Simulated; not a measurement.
# Bi2SiSe2, a composed functional: a self-consistent calculation at fixed positions

Program: an electronic-structure code (development build), plane waves with its own PAW datasets. The cell is a crystal's, with a point defect. It was generated, and needn't be a real material.

## Input

Lengths are in Å, energies in eV and positions fractional. Keys for the starting density, mixing and convergence are left out.

```yaml
crystal:
  lattice:
    - [3.929632, 0.049404, 0.021772]
    - [-1.922031, 3.378886, -0.002834]
    - [-1.900003, 1.131416, 9.154442]
  atoms:
    - { symbol: Bi, position: [0.403075, 0.592676, 0.196066] }
    - { symbol: Bi, position: [0.601394, 0.399713, 0.811919] }
    - { symbol: Si, position: [0.225537, 0.784287, 0.64027] }
    - { symbol: Se, position: [0.789291, 0.215831, 0.364806] }
    - { symbol: Se, position: [0.987714, 0.977945, 0.999161] }
kpoints:
  mp_grid: { grid: [5, 5, 2], shift: [0.0, 0.0, 0.5] }
magnetization:
  spin_polarized: false
scf:
  occupations: { method: fermi_dirac }
  lower_state_search: "off"
hamiltonian:
  pseudopotentials: { kind: paw }
  xc: { exchange: { rpw86: 0.11, rpbe: 0.89 }, correlation: pbe }
basis:
  ecutwfc: 420
```

## Result

- Free energy: -36433.8146 eV per cell, -7286.7629 eV per atom (its zero depends on the PAW datasets)
- Energy extrapolated to zero smearing: -36433.7606 eV per cell
- Valence electrons: 66
- k-points at the start of the run: 25
- Spin: not polarised

Electrons near each atom are the smooth valence density's integral over a sphere (radii in Å: Bi 1.40, Si 1.40, Se 1.40). The spheres may overlap, only waves up to 11 Å⁻¹ are summed, and the values aren't ionic charges.

| Atom | Electrons |
|---|---|
| Bi 1 | 12.83 |
| Bi 2 | 12.91 |
| Si 3 | 2.99 |
| Se 4 | 15.00 |
| Se 5 | 15.15 |

Long-wave Fourier components of the smooth valence density, as its integral over the cell times exp(-iG·r), in electrons:

| h k l | d, Å | Re | Im |
|---|---|---|---|
| 0 0 1 | 9.162 | 12.7 | -8.88 |
| 0 0 2 | 4.581 | -5.20 | 11.9 |
| 1 0 0 | 3.418 | 0.33 | 11.1 |
| 0 1 0 | 3.375 | -0.15 | -8.78 |
| 1 -1 -1 | 3.338 | 1.69 | -10.5 |
| 1 0 -1 | 3.328 | 4.57 | -3.70 |
| 0 1 1 | 3.307 | 4.31 | 6.63 |
| 1 -1 0 | 3.275 | 5.71 | 3.72 |
| 1 0 1 | 3.091 | 4.61 | -6.91 |
| 0 0 3 | 3.054 | 6.92 | -4.50 |
| 0 1 -1 | 3.044 | 4.95 | 8.86 |
| 1 -1 -2 | 3.014 | 3.70 | 7.27 |
| 1 0 -2 | 2.901 | 36.5 | -2.33 |
| 0 1 2 | 2.899 | 36.5 | 4.41 |

This state isn't known to be the ground state.
